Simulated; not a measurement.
# NbNaI3, r2SCAN: a self-consistent calculation at fixed positions

Program: an electronic-structure code (development build), plane waves with its own PAW datasets. The cell is a known structure type with other elements put in, at an estimated volume. It was generated, and needn't be a real material.

## Input

Lengths are in Å, energies in eV and positions fractional. Keys for the starting density, mixing and convergence are left out.

```yaml
crystal:
  lattice:
    - [5.44448415, 0.0, 0.0]
    - [0.0, 5.44448415, 0.0]
    - [0.0, 0.0, 5.44448415]
  atoms:
    - { symbol: Nb, position: [0.5, 0.5, 0.5] }
    - { symbol: Na, position: [0.0, 0.0, 0.0] }
    - { symbol: I, position: [0.5, 0.5, 0.0] }
    - { symbol: I, position: [0.0, 0.5, 0.5] }
    - { symbol: I, position: [0.5, 0.0, 0.5] }
kpoints:
  mp_grid: { grid: [4, 4, 4], shift: [0.0, 0.0, 0.0] }
magnetization:
  spin_polarized: false
scf:
  occupations: { method: fermi_dirac }
  lower_state_search: "off"
hamiltonian:
  pseudopotentials: { kind: paw }
  xc: r2scan
basis:
  ecutwfc: 500
```

## Result

- Free energy: -28637.7671 eV per cell, -5727.5534 eV per atom (its zero depends on the PAW datasets)
- Energy extrapolated to zero smearing: -28637.7078 eV per cell
- Valence electrons: 73
- k-points at the start of the run: 10
- Spin: not polarised

Electrons near each atom are the smooth valence density's integral over a sphere (radii in Å: Nb 1.40, Na 1.40, I 1.40). The spheres may overlap, only waves up to 11 Å⁻¹ are summed, and the values aren't ionic charges.

| Atom | Electrons |
|---|---|
| Nb 1 | 11.44 |
| Na 2 | 8.05 |
| I 3 | 15.25 |
| I 4 | 15.25 |
| I 5 | 15.25 |

Long-wave Fourier components of the smooth valence density, as its integral over the cell times exp(-iG·r), in electrons:

| h k l | d, Å | Re | Im |
|---|---|---|---|
| 0 0 1 | 5.444 | -16.9 | 0.00 |
| 0 1 0 | 5.444 | -16.9 | 0.00 |
| 1 0 0 | 5.444 | -16.9 | 0.00 |
| 0 1 1 | 3.850 | 3.46 | 0.00 |
| 0 1 -1 | 3.850 | 3.46 | 0.00 |
| 1 0 1 | 3.850 | 3.46 | 0.00 |
| 1 0 -1 | 3.850 | 3.46 | 0.00 |
| 1 1 0 | 3.850 | 3.46 | 0.00 |
| 1 -1 0 | 3.850 | 3.46 | 0.00 |
| 1 1 1 | 3.143 | 31.1 | 0.00 |
| 1 1 -1 | 3.143 | 31.1 | 0.00 |
| 1 -1 1 | 3.143 | 31.1 | 0.00 |
| 1 -1 -1 | 3.143 | 31.1 | 0.00 |
| 0 0 2 | 2.722 | 40.1 | 0.00 |

This state isn't known to be the ground state.
